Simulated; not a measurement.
# Ca2F10RbTa3, PBE: a self-consistent calculation at fixed positions

Program: an electronic-structure code (development build), plane waves with its own PAW datasets. The cell is a known structure type with other elements put in, then strained and with its atoms displaced. It was generated, and needn't be a real material.

## Input

Lengths are in Å, energies in eV and positions fractional. Keys for the starting density, mixing and convergence are left out.

```yaml
crystal:
  lattice:
    - [4.051002, -0.011918, -0.001132]
    - [-0.011918, 4.048814, 0.007855]
    - [-0.004416, 0.030635, 15.705195]
  atoms:
    - { symbol: Ca, position: [0.481762, 0.497992, 0.146098] }
    - { symbol: Ca, position: [0.502695, 0.499481, 0.854496] }
    - { symbol: F, position: [0.996316, 0.001633, 0.407369] }
    - { symbol: F, position: [0.982348, 0.990938, 0.594083] }
    - { symbol: F, position: [0.003264, 0.497531, 0.264423] }
    - { symbol: F, position: [0.506298, 0.002882, 0.261725] }
    - { symbol: F, position: [0.004792, 0.493188, 0.736898] }
    - { symbol: F, position: [0.503326, 0.006814, 0.739172] }
    - { symbol: F, position: [0.991528, 0.49141, 0.998601] }
    - { symbol: F, position: [0.501575, 0.993704, 0.999617] }
    - { symbol: F, position: [0.013447, 0.007373, 0.122277] }
    - { symbol: F, position: [0.002148, 0.004254, 0.877146] }
    - { symbol: Rb, position: [0.496158, 0.509686, 0.499617] }
    - { symbol: Ta, position: [0.008878, 0.001205, 0.999735] }
    - { symbol: Ta, position: [0.015569, 0.026246, 0.286147] }
    - { symbol: Ta, position: [0.997893, 0.988526, 0.716421] }
kpoints:
  mp_grid: { grid: [5, 5, 2], shift: [0.5, 0.0, 0.0] }
magnetization:
  spin_polarized: false
scf:
  occupations: { method: fermi_dirac }
  lower_state_search: "off"
hamiltonian:
  pseudopotentials: { kind: paw }
  xc: pbe
basis:
  ecutwfc: 420
```

## Result

- Free energy: -44781.0904 eV per cell, -2798.8181 eV per atom (its zero depends on the PAW datasets)
- Energy extrapolated to zero smearing: -44780.7808 eV per cell
- Valence electrons: 138
- k-points at the start of the run: 26
- Spin: not polarised

Electrons near each atom are the smooth valence density's integral over a sphere (radii in Å: Ca 1.40, F 0.96, Rb 1.40, Ta 1.40). The spheres may overlap, only waves up to 11 Å⁻¹ are summed, and the values aren't ionic charges.

| Atom | Electrons |
|---|---|
| Ca 1 | 8.42 |
| Ca 2 | 8.42 |
| F 3 | 6.74 |
| F 4 | 6.74 |
| F 5 | 6.79 |
| F 6 | 6.78 |
| F 7 | 6.78 |
| F 8 | 6.78 |
| F 9 | 6.79 |
| F 10 | 6.79 |
| F 11 | 6.76 |
| F 12 | 6.77 |
| Rb 13 | 7.44 |
| Ta 14 | 12.09 |
| Ta 15 | 11.73 |
| Ta 16 | 11.67 |

Long-wave Fourier components of the smooth valence density, as its integral over the cell times exp(-iG·r), in electrons:

| h k l | d, Å | Re | Im |
|---|---|---|---|
| 0 0 1 | 15.705 | 20.3 | 0.18 |
| 0 0 2 | 7.853 | -13.6 | 0.71 |
| 0 0 3 | 5.235 | 13.9 | -0.15 |
| 1 0 0 | 4.051 | 30.9 | -1.37 |
| 0 1 0 | 4.049 | 30.9 | -1.57 |
| 0 0 4 | 3.926 | 27.4 | -0.14 |
| 0 1 1 | 3.924 | -1.25 | -0.64 |
| 1 0 -1 | 3.923 | 2.45 | -1.47 |
| 1 0 1 | 3.922 | -1.66 | -1.11 |
| 0 1 -1 | 3.917 | 2.74 | -1.02 |
| 0 1 2 | 3.604 | -2.11 | 1.63 |
| 1 0 -2 | 3.601 | -2.73 | 0.52 |
| 1 0 2 | 3.599 | -3.48 | 1.04 |
| 0 1 -2 | 3.593 | -4.06 | 1.55 |

This state isn't known to be the ground state.
